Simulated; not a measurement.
# Pd2Ca2Sb2, HSE06: a self-consistent calculation at fixed positions

Program: an electronic-structure code (development build), plane waves with its own PAW datasets. The cell is a known structure type with other elements put in, then strained and with its atoms displaced. It was generated, and needn't be a real material.

## Input

Lengths are in Å, energies in eV and positions fractional. Keys for the starting density, mixing and convergence are left out.

```yaml
crystal:
  lattice:
    - [2.261256, 3.993083, 0.014951]
    - [-2.151703, 3.929833, 0.038707]
    - [-0.040172, 0.052388, 7.712741]
  atoms:
    - { symbol: Pd, position: [0.330927, 0.338815, 0.256003] }
    - { symbol: Pd, position: [0.657968, 0.704128, 0.749921] }
    - { symbol: Ca, position: [0.977242, 0.959987, 0.997796] }
    - { symbol: Ca, position: [0.980197, 0.011758, 0.493413] }
    - { symbol: Sb, position: [0.304058, 0.348941, 0.744215] }
    - { symbol: Sb, position: [0.71231, 0.668666, 0.267935] }
kpoints:
  mp_grid: { grid: [3, 3, 1], shift: [0, 0, 0] }
magnetization:
  spin_polarized: false
scf:
  occupations: { method: gaussian, width: 0.0254 }
hamiltonian:
  pseudopotentials: { kind: paw }
  xc: hse06
basis:
  ecutwfc: 420
```

## Result

The hybrid ran on the mesh above. Its free energy and density were then corrected to a 5×5×3 mesh, by adding the change that a PBE run showed between the two meshes.

- Free energy: -30568.3757 eV per cell, -5094.7293 eV per atom (its zero depends on the PAW datasets)
- Valence electrons: 86
- k-points at the start of the run: 5
- Spin: not polarised

Electrons near each atom are the smooth valence density's integral over a sphere (radii in Å: Pd 1.40, Ca 1.40, Sb 1.40). The spheres may overlap, only waves up to 11 Å⁻¹ are summed, and the values aren't ionic charges.

| Atom | Electrons |
|---|---|
| Pd 1 | 17.55 |
| Pd 2 | 17.53 |
| Ca 3 | 8.45 |
| Ca 4 | 8.49 |
| Sb 5 | 13.34 |
| Sb 6 | 13.38 |

Long-wave Fourier components of the smooth valence density, as its integral over the cell times exp(-iG·r), in electrons:

| h k l | d, Å | Re | Im |
|---|---|---|---|
| 0 0 1 | 7.712 | -2.68 | -0.16 |
| 1 1 0 | 3.960 | -16.9 | 6.09 |
| 1 0 0 | 3.901 | -7.00 | 1.63 |
| 0 0 2 | 3.856 | -35.1 | 3.39 |
| 0 1 0 | 3.808 | -9.37 | 3.34 |
| 1 1 1 | 3.543 | 7.20 | 1.40 |
| 1 1 -1 | 3.503 | -5.60 | 2.91 |
| 1 0 -1 | 3.485 | 3.83 | 1.74 |
| 1 0 1 | 3.477 | -2.63 | -2.16 |
| 0 1 1 | 3.437 | -5.96 | 3.80 |
| 0 1 -1 | 3.393 | 7.58 | -0.32 |
| 1 1 2 | 2.782 | 34.0 | -1.09 |
| 1 0 -2 | 2.746 | 27.7 | 1.74 |
| 1 1 -2 | 2.744 | 31.7 | 0.56 |

This state isn't known to be the ground state.
